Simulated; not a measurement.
# Ni2LiGe, a composed functional +U: a self-consistent calculation at fixed positions

Program: an electronic-structure code (development build), plane waves with its own PAW datasets. The cell is a known structure type with other elements put in, then strained and with its atoms displaced. It was generated, and needn't be a real material.

## Input

Lengths are in Å, energies in eV and positions fractional. Keys for the starting density, mixing and convergence are left out.

```yaml
crystal:
  lattice:
    - [0.029029, 2.920952, 2.8517]
    - [2.842543, 0.008749, 2.871979]
    - [2.786776, 2.885464, 0.064517]
  atoms:
    - { symbol: Ni, position: [0.225816, 0.268212, 0.2524] }
    - { symbol: Ni, position: [0.751535, 0.746389, 0.766167] }
    - { symbol: Li, position: [0.500233, 0.526585, 0.470907] }
    - { symbol: Ge, position: [0.977639, 0.005819, 0.002675] }
kpoints:
  mp_grid: { grid: [6, 5, 6], shift: [0.0, 0.5, 0.5] }
magnetization:
  spin_polarized: false
scf:
  occupations: { method: fermi_dirac }
hamiltonian:
  pseudopotentials: { kind: paw }
  xc: { exchange: r2scan, correlation: pbe }
  hubbard:
    projectors: all-electron-ortho-atomic
    sites: [{ species: Ni, l: d, u_eff: 3.13 }]
basis:
  ecutwfc: 500
```

## Result

- Free energy: -16195.1797 eV per cell, -4048.7949 eV per atom (its zero depends on the PAW datasets)
- Energy extrapolated to zero smearing: -16195.1459 eV per cell
- Valence electrons: 53
- k-points at the start of the run: 90
- Spin: not polarised

Electrons near each atom are the smooth valence density's integral over a sphere (radii in Å: Ni 1.38, Li 1.40, Ge 1.40). The spheres may overlap, only waves up to 11 Å⁻¹ are summed, and the values aren't ionic charges.

| Atom | Electrons |
|---|---|
| Ni 1 | 17.78 |
| Ni 2 | 17.79 |
| Li 3 | 3.35 |
| Ge 4 | 13.25 |

Eigenvalues of the Hubbard occupation matrices (for one spin):

- Ni 1 3d: 0.88 0.90 0.91 0.92 0.93
- Ni 2 3d: 0.88 0.90 0.91 0.92 0.93

Long-wave Fourier components of the smooth valence density, as the integral over the cell of the density times exp(-iG·r), in electrons:

| h k l | d, Å | Re | Im |
|---|---|---|---|
| 1 1 1 | 3.321 | 6.56 | 0.91 |
| 0 1 0 | 3.308 | 6.23 | 0.06 |
| 1 0 0 | 3.274 | 10.4 | 1.59 |
| 0 0 1 | 3.221 | 9.33 | -0.61 |
| 1 0 1 | 2.898 | -15.5 | 1.18 |
| 1 1 0 | 2.828 | -15.5 | -0.01 |
| 0 1 1 | 2.799 | -15.2 | 2.30 |
| 2 1 1 | 2.040 | 29.9 | 2.49 |
| 1 -1 0 | 2.023 | 29.6 | 3.99 |
| 1 2 1 | 2.020 | 30.0 | -1.53 |
| 0 1 -1 | 2.009 | 29.7 | -0.39 |
| 1 1 2 | 2.004 | 29.6 | -1.12 |
| 1 0 -1 | 1.960 | 29.0 | 3.53 |
| 2 1 2 | 1.746 | 8.30 | 1.03 |

This state isn't known to be the ground state. Spin polarisation was switched off, and a magnetic state may lie much lower.
